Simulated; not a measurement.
# Tl8Cl4N4, a composed functional: a self-consistent calculation at fixed positions

Program: an electronic-structure code (development build), plane waves with its own PAW datasets. The cell is a known structure type with other elements put in, at an estimated volume. It was generated, and needn't be a real material.

## Input

Lengths are in Å, energies in eV and positions fractional. Keys for the starting density, mixing and convergence are left out.

```yaml
crystal:
  lattice:
    - [7.046348, 0.0, 0.0]
    - [0.0, 8.489603, 0.0]
    - [0.0, 0.0, 6.820157]
  atoms:
    - { symbol: Tl, position: [0.37743, 0.32463, 0.67579] }
    - { symbol: Tl, position: [0.62257, 0.67537, 0.17579] }
    - { symbol: Tl, position: [0.12257, 0.82463, 0.17579] }
    - { symbol: Tl, position: [0.87743, 0.17537, 0.67579] }
    - { symbol: Tl, position: [0.02889, 0.44746, 0.32418] }
    - { symbol: Tl, position: [0.97111, 0.55254, 0.82418] }
    - { symbol: Tl, position: [0.47111, 0.94746, 0.82418] }
    - { symbol: Tl, position: [0.52889, 0.05254, 0.32418] }
    - { symbol: Cl, position: [0.5814, 0.6222, 0.6244] }
    - { symbol: Cl, position: [0.4186, 0.3778, 0.1244] }
    - { symbol: Cl, position: [0.9186, 0.1222, 0.1244] }
    - { symbol: Cl, position: [0.0814, 0.8778, 0.6244] }
    - { symbol: "N", position: [0.0762, 0.3734, 0.6245] }
    - { symbol: "N", position: [0.9238, 0.6266, 0.1245] }
    - { symbol: "N", position: [0.4238, 0.8734, 0.1245] }
    - { symbol: "N", position: [0.5762, 0.1266, 0.6245] }
kpoints:
  mp_grid: { grid: [3, 2, 3], shift: [0.5, 0.0, 0.5] }
magnetization:
  spin_polarized: false
scf:
  occupations: { method: cold, width: 0.2225 }
  lower_state_search: "off"
hamiltonian:
  pseudopotentials: { kind: paw }
  xc: { exchange: r2scan, correlation: pbe }
basis:
  ecutwfc: 500
```

## Result

- Free energy: -97523.0854 eV per cell, -6095.1928 eV per atom (its zero depends on the PAW datasets)
- Energy extrapolated to zero smearing: -97523.0619 eV per cell
- Valence electrons: 152
- k-points at the start of the run: 8
- Spin: not polarised

Electrons near each atom are the smooth valence density's integral over a sphere (radii in Å: Tl 1.40, Cl 1.28, N 1.02). The spheres may overlap, only waves up to 11 Å⁻¹ are summed, and the values aren't ionic charges.

| Atom | Electrons |
|---|---|
| Tl 1 | 11.31 |
| Tl 2 | 11.31 |
| Tl 3 | 11.31 |
| Tl 4 | 11.31 |
| Tl 5 | 11.32 |
| Tl 6 | 11.32 |
| Tl 7 | 11.32 |
| Tl 8 | 11.32 |
| Cl 9 | 6.19 |
| Cl 10 | 6.19 |
| Cl 11 | 6.19 |
| Cl 12 | 6.19 |
| N 13 | 4.81 |
| N 14 | 4.81 |
| N 15 | 4.81 |
| N 16 | 4.81 |

Long-wave Fourier components of the smooth valence density, as its integral over the cell times exp(-iG·r), in electrons:

| h k l | d, Å | Re | Im |
|---|---|---|---|
| 1 1 0 | 5.422 | -21.8 | 0.00 |
| 1 -1 0 | 5.422 | -21.8 | 0.00 |
| 0 1 1 | 5.317 | 18.8 | 20.3 |
| 0 1 -1 | 5.317 | -18.8 | 20.3 |
| 0 2 0 | 4.245 | 7.56 | 0.00 |
| 1 1 1 | 4.244 | -3.63 | -6.80 |
| 1 1 -1 | 4.244 | 3.63 | -6.80 |
| 1 -1 1 | 4.244 | -3.63 | -6.80 |
| 1 -1 -1 | 4.244 | 3.63 | -6.80 |
| 1 2 0 | 3.636 | 38.2 | 0.00 |
| 1 -2 0 | 3.636 | -38.2 | 0.00 |
| 2 0 0 | 3.523 | 49.0 | 0.00 |
| 0 0 2 | 3.410 | -37.1 | -32.2 |
| 2 1 0 | 3.254 | 23.9 | 0.00 |

This state isn't known to be the ground state.
